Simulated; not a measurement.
# Ga3Mg3Pt3, PBE0: a self-consistent calculation at fixed positions

Program: an electronic-structure code (development build), plane waves with its own PAW datasets. The cell is a known structure type with other elements put in, then strained and with its atoms displaced. It was generated, and needn't be a real material.

## Input

Lengths are in Å, energies in eV and positions fractional. Keys for the starting density, mixing and convergence are left out.

```yaml
crystal:
  lattice:
    - [6.672051, -0.024064, 0.000304]
    - [-3.356866, 5.742174, -0.100001]
    - [0.000167, -0.06324, 3.712042]
  atoms:
    - { symbol: Ga, position: [0.615302, 0.005846, 0.995104] }
    - { symbol: Ga, position: [0.405341, 0.412214, 0.991364] }
    - { symbol: Ga, position: [0.017505, 0.612455, 0.015103] }
    - { symbol: Mg, position: [0.22112, 0.97978, 0.546907] }
    - { symbol: Mg, position: [0.761477, 0.781943, 0.495199] }
    - { symbol: Mg, position: [0.0122, 0.234689, 0.507679] }
    - { symbol: Pt, position: [0.99909, 0.994656, 0.978645] }
    - { symbol: Pt, position: [0.662734, 0.3194, 0.498486] }
    - { symbol: Pt, position: [0.328406, 0.66195, 0.50562] }
kpoints:
  mp_grid: { grid: [2, 2, 4], shift: [0, 0, 0] }
magnetization:
  spin_polarized: false
scf:
  occupations: { method: fermi_dirac }
hamiltonian:
  pseudopotentials: { kind: paw }
  xc: pbe0
basis:
  ecutwfc: 420
```

## Result

The hybrid ran on the mesh above. Its free energy and density were then corrected to a 3×3×5 mesh, by adding the change that a PBE run showed between the two meshes.

- Free energy: -54693.4792 eV per cell, -6077.0532 eV per atom (its zero depends on the PAW datasets)
- Valence electrons: 123
- k-points at the start of the run: 12
- Spin: not polarised

Electrons near each atom are the smooth valence density's integral over a sphere (radii in Å: Ga 1.40, Mg 1.40, Pt 1.40). The spheres may overlap, only waves up to 11 Å⁻¹ are summed, and the values aren't ionic charges.

| Atom | Electrons |
|---|---|
| Ga 1 | 12.04 |
| Ga 2 | 11.95 |
| Ga 3 | 12.01 |
| Mg 4 | 9.76 |
| Mg 5 | 9.69 |
| Mg 6 | 9.66 |
| Pt 7 | 17.61 |
| Pt 8 | 17.05 |
| Pt 9 | 17.19 |

Long-wave Fourier components of the smooth valence density, as its integral over the cell times exp(-iG·r), in electrons:

| h k l | d, Å | Re | Im |
|---|---|---|---|
| 1 -1 0 | 5.784 | 3.03 | 2.42 |
| 1 0 0 | 5.747 | 4.47 | -0.98 |
| 0 1 0 | 5.728 | 5.18 | 1.65 |
| 0 0 1 | 3.710 | -5.91 | 4.42 |
| 2 -1 0 | 3.336 | 15.4 | -7.03 |
| 1 -2 0 | 3.324 | 16.9 | 4.28 |
| 1 1 0 | 3.304 | 21.3 | 12.3 |
| 0 1 -1 | 3.164 | 6.82 | -2.98 |
| 1 -1 1 | 3.148 | 9.63 | 1.68 |
| 1 0 -1 | 3.142 | 5.36 | -0.17 |
| 1 -1 -1 | 3.099 | 8.02 | -3.11 |
| 1 0 1 | 3.093 | 10.7 | 1.09 |
| 0 1 1 | 3.066 | 7.71 | 4.99 |
| 2 -2 0 | 2.892 | 8.26 | 3.73 |

This state isn't known to be the ground state.
